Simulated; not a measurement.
# Li3In2, r2SCAN: a self-consistent calculation at fixed positions

Program: an electronic-structure code (development build), plane waves with its own PAW datasets. The cell is strained, with displaced atoms. It was generated, and needn't be a real material.

## Input

Lengths are in Å, energies in eV and positions fractional. Keys for the starting density, mixing and convergence are left out.

```yaml
crystal:
  lattice:
    - [4.68401, 0.049357, -0.029811]
    - [-2.29926, 3.904498, 0.0221]
    - [-2.358606, 1.293643, 4.890237]
  atoms:
    - { symbol: Li, position: [0.013136, 0.015975, 0.013467] }
    - { symbol: Li, position: [0.402553, 0.590556, 0.218201] }
    - { symbol: Li, position: [0.614886, 0.41433, 0.7993] }
    - { symbol: In, position: [0.790481, 0.215286, 0.372606] }
    - { symbol: In, position: [0.21674, 0.811564, 0.623299] }
kpoints:
  mp_grid: { grid: [5, 5, 4], shift: [0.5, 0.0, 0.5] }
magnetization:
  spin_polarized: false
scf:
  occupations: { method: methfessel_paxton, width: 0.0242 }
  lower_state_search: "off"
hamiltonian:
  pseudopotentials: { kind: paw }
  xc: r2scan
basis:
  ecutwfc: 500
```

## Result

- Free energy: -11840.8406 eV per cell, -2368.1681 eV per atom (its zero depends on the PAW datasets)
- Energy extrapolated to zero smearing: -11840.8407 eV per cell
- Valence electrons: 35
- k-points at the start of the run: 50
- Spin: not polarised

Electrons near each atom are the smooth valence density's integral over a sphere (radii in Å: Li 1.40, In 1.40). The spheres may overlap, only waves up to 11 Å⁻¹ are summed, and the values aren't ionic charges.

| Atom | Electrons |
|---|---|
| Li 1 | 2.58 |
| Li 2 | 2.74 |
| Li 3 | 2.73 |
| In 4 | 11.57 |
| In 5 | 11.55 |

Long-wave Fourier components of the smooth valence density, as its integral over the cell times exp(-iG·r), in electrons:

| h k l | d, Å | Re | Im |
|---|---|---|---|
| 0 0 1 | 4.873 | -11.0 | -0.46 |
| 1 0 0 | 3.904 | 2.98 | -0.09 |
| 1 -1 -1 | 3.857 | 3.11 | 0.39 |
| 0 1 0 | 3.790 | 3.87 | -0.61 |
| 1 0 -1 | 3.564 | -11.2 | 0.53 |
| 1 -1 0 | 3.480 | -11.4 | -0.93 |
| 0 1 1 | 3.466 | -12.0 | 0.64 |
| 1 -1 -2 | 2.711 | 6.11 | 0.39 |
| 1 0 1 | 2.704 | 6.18 | -0.05 |
| 0 1 -1 | 2.671 | 5.49 | -0.73 |
| 0 0 2 | 2.436 | -1.34 | 0.04 |
| 1 0 -2 | 2.383 | 16.2 | -0.24 |
| 0 1 2 | 2.350 | 15.8 | -1.47 |
| 1 -1 1 | 2.343 | 16.0 | 0.43 |

This state isn't known to be the ground state.
